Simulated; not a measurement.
# RuNb, a composed functional: a self-consistent calculation at fixed positions

Program: an electronic-structure code (development build), plane waves with its own PAW datasets. The cell matches entry 1523398 of the Crystallography Open Database, at 0.993 times its volume per atom.

## Input

Lengths are in Å, energies in eV and positions fractional. Keys for the starting density, mixing and convergence are left out.

```yaml
crystal:
  lattice:
    - [3.176391, 0.0, 0.0]
    - [0.0, 3.176391, 0.0]
    - [0.0, 0.0, 3.176391]
  atoms:
    - { symbol: Ru, position: [0.5, 0.5, 0.5] }
    - { symbol: Nb, position: [0.0, 0.0, 0.0] }
kpoints:
  mp_grid: { grid: [6, 6, 6], shift: [0.5, 0.5, 0.5] }
magnetization:
  spin_polarized: false
scf:
  occupations: { method: cold, width: 0.2704 }
  lower_state_search: "off"
hamiltonian:
  pseudopotentials: { kind: paw }
  xc: { exchange: r2scan, correlation: pbe }
basis:
  ecutwfc: 500
```

## Result

- Free energy: -10453.4944 eV per cell, -5226.7472 eV per atom (its zero depends on the PAW datasets)
- Energy extrapolated to zero smearing: -10453.4823 eV per cell
- Valence electrons: 29
- k-points at the start of the run: 10
- Spin: not polarised

Electrons near each atom are the smooth valence density's integral over a sphere (radii in Å: Ru 1.40, Nb 1.40). The spheres may overlap, only waves up to 11 Å⁻¹ are summed, and the values aren't ionic charges.

| Atom | Electrons |
|---|---|
| Ru 1 | 15.30 |
| Nb 2 | 11.39 |

Long-wave Fourier components of the smooth valence density, as its integral over the cell times exp(-iG·r), in electrons:

| h k l | d, Å | Re | Im |
|---|---|---|---|
| 0 0 1 | 3.176 | -2.99 | 0.00 |
| 0 1 0 | 3.176 | -2.99 | 0.00 |
| 1 0 0 | 3.176 | -2.99 | 0.00 |
| 0 1 1 | 2.246 | 11.4 | 0.00 |
| 0 1 -1 | 2.246 | 11.4 | 0.00 |
| 1 0 1 | 2.246 | 11.4 | 0.00 |
| 1 0 -1 | 2.246 | 11.4 | 0.00 |
| 1 1 0 | 2.246 | 11.4 | 0.00 |
| 1 -1 0 | 2.246 | 11.4 | 0.00 |
| 1 1 1 | 1.834 | -1.81 | 0.00 |
| 1 1 -1 | 1.834 | -1.81 | 0.00 |
| 1 -1 1 | 1.834 | -1.81 | 0.00 |
| 1 -1 -1 | 1.834 | -1.81 | 0.00 |
| 0 0 2 | 1.588 | 5.74 | 0.00 |

This state isn't known to be the ground state.
